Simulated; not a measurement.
# Y4Mo2B4C2, PBE: a self-consistent calculation at fixed positions

Program: an electronic-structure code (development build), plane waves with its own PAW datasets. The cell is a known structure type with other elements put in, then strained and with its atoms displaced. It was generated, and needn't be a real material.

## Input

Lengths are in Å, energies in eV and positions fractional. Keys for the starting density, mixing and convergence are left out.

```yaml
crystal:
  lattice:
    - [6.357479, -0.025654, -0.01657]
    - [-0.025654, 6.432139, -0.000932]
    - [-0.010001, -0.000563, 3.911055]
  atoms:
    - { symbol: "Y", position: [0.183566, 0.688977, 0.524445] }
    - { symbol: "Y", position: [0.333147, 0.164674, 0.479002] }
    - { symbol: "Y", position: [0.834971, 0.334415, 0.489233] }
    - { symbol: "Y", position: [0.684687, 0.831014, 0.474311] }
    - { symbol: Mo, position: [0.006839, 0.981322, 0.002104] }
    - { symbol: Mo, position: [0.501449, 0.495172, 0.014486] }
    - { symbol: B, position: [0.619995, 0.118929, 0.987106] }
    - { symbol: B, position: [0.853614, 0.624403, 0.042682] }
    - { symbol: B, position: [0.378869, 0.867257, 0.981197] }
    - { symbol: B, position: [0.110749, 0.383639, 0.977302] }
    - { symbol: C, position: [0.018619, 0.008021, 0.503079] }
    - { symbol: C, position: [0.480169, 0.473348, 0.515072] }
kpoints:
  mp_grid: { grid: [3, 3, 5], shift: [0.0, 0.0, 0.0] }
magnetization:
  spin_polarized: false
scf:
  occupations: { method: fermi_dirac }
  lower_state_search: "off"
hamiltonian:
  pseudopotentials: { kind: paw }
  xc: pbe
basis:
  ecutwfc: 420
```

## Result

- Free energy: -26431.2260 eV per cell, -2202.6022 eV per atom (its zero depends on the PAW datasets)
- Energy extrapolated to zero smearing: -26431.0850 eV per cell
- Valence electrons: 92
- k-points at the start of the run: 23
- Spin: not polarised

Electrons near each atom are the smooth valence density's integral over a sphere (radii in Å: Y 1.40, Mo 1.40, B 1.15, C 1.06). The spheres may overlap, only waves up to 11 Å⁻¹ are summed, and the values aren't ionic charges.

| Atom | Electrons |
|---|---|
| Y 1 | 9.33 |
| Y 2 | 9.37 |
| Y 3 | 9.22 |
| Y 4 | 9.26 |
| Mo 5 | 13.16 |
| Mo 6 | 13.14 |
| B 7 | 2.59 |
| B 8 | 2.71 |
| B 9 | 2.68 |
| B 10 | 2.54 |
| C 11 | 4.19 |
| C 12 | 4.13 |

Long-wave Fourier components of the smooth valence density, as its integral over the cell times exp(-iG·r), in electrons:

| h k l | d, Å | Re | Im |
|---|---|---|---|
| 0 1 0 | 6.432 | 0.94 | 1.27 |
| 1 0 0 | 6.357 | -0.08 | -0.92 |
| 1 -1 0 | 4.540 | 16.2 | -3.14 |
| 1 1 0 | 4.503 | 16.7 | 0.47 |
| 0 0 1 | 3.911 | -6.45 | -1.98 |
| 0 1 -1 | 3.342 | -0.20 | 1.28 |
| 0 1 1 | 3.341 | -1.38 | 0.95 |
| 1 0 -1 | 3.339 | -2.30 | -0.46 |
| 1 0 1 | 3.324 | 1.72 | 1.69 |
| 0 2 0 | 3.216 | 8.63 | 3.87 |
| 2 0 0 | 3.179 | 7.91 | 0.73 |
| 1 -1 -1 | 2.968 | 12.8 | 1.66 |
| 1 1 -1 | 2.959 | 12.8 | -1.00 |
| 1 -1 1 | 2.958 | 11.7 | -2.75 |

This state isn't known to be the ground state.
